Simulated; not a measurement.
# SrAs, a composed functional: a self-consistent calculation at fixed positions

Program: an electronic-structure code (development build), plane waves with its own PAW datasets. The cell is a known structure type with other elements put in, at an estimated volume. It was generated, and needn't be a real material.

## Input

Lengths are in Å, energies in eV and positions fractional. Keys for the starting density, mixing and convergence are left out.

```yaml
crystal:
  lattice:
    - [0.0, 2.958549, 2.958549]
    - [2.958549, 0.0, 2.958549]
    - [2.958549, 2.958549, 0.0]
  atoms:
    - { symbol: Sr, position: [0.0, 0.0, 0.0] }
    - { symbol: As, position: [0.5, 0.5, 0.5] }
kpoints:
  mp_grid: { grid: [5, 5, 5], shift: [0.0, 0.0, 0.0] }
magnetization:
  spin_polarized: false
scf:
  occupations: { method: fermi_dirac }
  lower_state_search: "off"
hamiltonian:
  pseudopotentials: { kind: paw }
  xc: { exchange: { rpbe: 0.82, pbe: 0.18 }, correlation: pbe }
basis:
  ecutwfc: 420
```

## Result

- Free energy: -8411.7886 eV per cell, -4205.8943 eV per atom (its zero depends on the PAW datasets)
- Energy extrapolated to zero smearing: -8411.7563 eV per cell
- Valence electrons: 25
- k-points at the start of the run: 10
- Spin: not polarised

Electrons near each atom are the smooth valence density's integral over a sphere (radii in Å: Sr 1.40, As 1.40). The spheres may overlap, only waves up to 11 Å⁻¹ are summed, and the values aren't ionic charges.

| Atom | Electrons |
|---|---|
| Sr 1 | 8.18 |
| As 2 | 14.12 |

Long-wave Fourier components of the smooth valence density, as the integral over the cell of the density times exp(-iG·r), in electrons:

| h k l | d, Å | Re | Im |
|---|---|---|---|
| 0 1 0 | 3.416 | -5.58 | 0.00 |
| 1 0 0 | 3.416 | -5.58 | 0.00 |
| 1 1 1 | 3.416 | -5.58 | 0.00 |
| 0 0 1 | 3.416 | -5.58 | 0.00 |
| 0 1 1 | 2.958 | 14.6 | 0.00 |
| 1 0 1 | 2.958 | 14.6 | 0.00 |
| 1 1 0 | 2.958 | 14.6 | 0.00 |
| 1 2 1 | 2.092 | 10.0 | 0.00 |
| 2 1 1 | 2.092 | 10.0 | 0.00 |
| 0 1 -1 | 2.092 | 10.0 | 0.00 |
| 1 0 -1 | 2.092 | 10.0 | 0.00 |
| 1 1 2 | 2.092 | 10.0 | 0.00 |
| 1 -1 0 | 2.092 | 10.0 | 0.00 |
| 0 1 2 | 1.784 | -4.59 | 0.00 |

This state isn't known to be the ground state.
